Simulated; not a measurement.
# Si2S2Hf2, r2SCAN: a self-consistent calculation at fixed positions

Program: an electronic-structure code (development build), plane waves with its own PAW datasets. The cell is strained, with displaced atoms. It was generated, and needn't be a real material.

## Input

Lengths are in Å, energies in eV and positions fractional. Keys for the starting density, mixing and convergence are left out.

```yaml
crystal:
  lattice:
    - [3.446699, -0.014119, 0.022923]
    - [-0.014119, 3.437173, -0.011711]
    - [0.052098, -0.026616, 7.789818]
  atoms:
    - { symbol: Si, position: [0.027071, 0.951413, 0.989884] }
    - { symbol: Si, position: [0.494582, 0.492249, 0.010842] }
    - { symbol: S, position: [0.912429, 0.455019, 0.602103] }
    - { symbol: S, position: [0.519859, 0.994728, 0.357953] }
    - { symbol: Hf, position: [0.048975, 0.477514, 0.273713] }
    - { symbol: Hf, position: [0.536244, 0.008733, 0.738099] }
kpoints:
  mp_grid: { grid: [5, 5, 3], shift: [0.5, 0.0, 0.5] }
magnetization:
  spin_polarized: false
scf:
  occupations: { method: fermi_dirac, width: 0.1156 }
  lower_state_search: "off"
hamiltonian:
  pseudopotentials: { kind: paw }
  xc: r2scan
basis:
  ecutwfc: 500
```

## Result

- Free energy: -34561.4778 eV per cell, -5760.2463 eV per atom (its zero depends on the PAW datasets)
- Energy extrapolated to zero smearing: -34561.4661 eV per cell
- Valence electrons: 72
- k-points at the start of the run: 38
- Spin: not polarised

Electrons near each atom are the smooth valence density's integral over a sphere (radii in Å: Si 1.40, S 1.32, Hf 1.40). The spheres may overlap, only waves up to 11 Å⁻¹ are summed, and the values aren't ionic charges.

| Atom | Electrons |
|---|---|
| Si 1 | 3.94 |
| Si 2 | 3.96 |
| S 3 | 5.73 |
| S 4 | 5.72 |
| Hf 5 | 24.34 |
| Hf 6 | 24.31 |

Long-wave Fourier components of the smooth valence density, as the integral over the cell of the density times exp(-iG·r), in electrons:

| h k l | d, Å | Re | Im |
|---|---|---|---|
| 0 0 1 | 7.789 | -6.26 | -0.77 |
| 0 0 2 | 3.895 | -35.0 | 2.97 |
| 1 0 0 | 3.446 | -0.86 | 0.32 |
| 0 1 0 | 3.437 | 0.21 | -4.12 |
| 1 0 1 | 3.167 | -11.6 | -31.9 |
| 0 1 -1 | 3.152 | 2.63 | -30.4 |
| 0 1 1 | 3.137 | 0.66 | 33.1 |
| 1 0 -1 | 3.136 | 8.67 | 29.2 |
| 1 0 2 | 2.598 | 4.44 | 4.25 |
| 0 0 3 | 2.596 | 13.8 | -0.12 |
| 0 1 -2 | 2.586 | -1.50 | 5.78 |
| 0 1 2 | 2.568 | -1.72 | 0.12 |
| 1 0 -2 | 2.564 | -1.05 | -2.07 |
| 1 -1 0 | 2.444 | -30.5 | 8.60 |

This state isn't known to be the ground state.
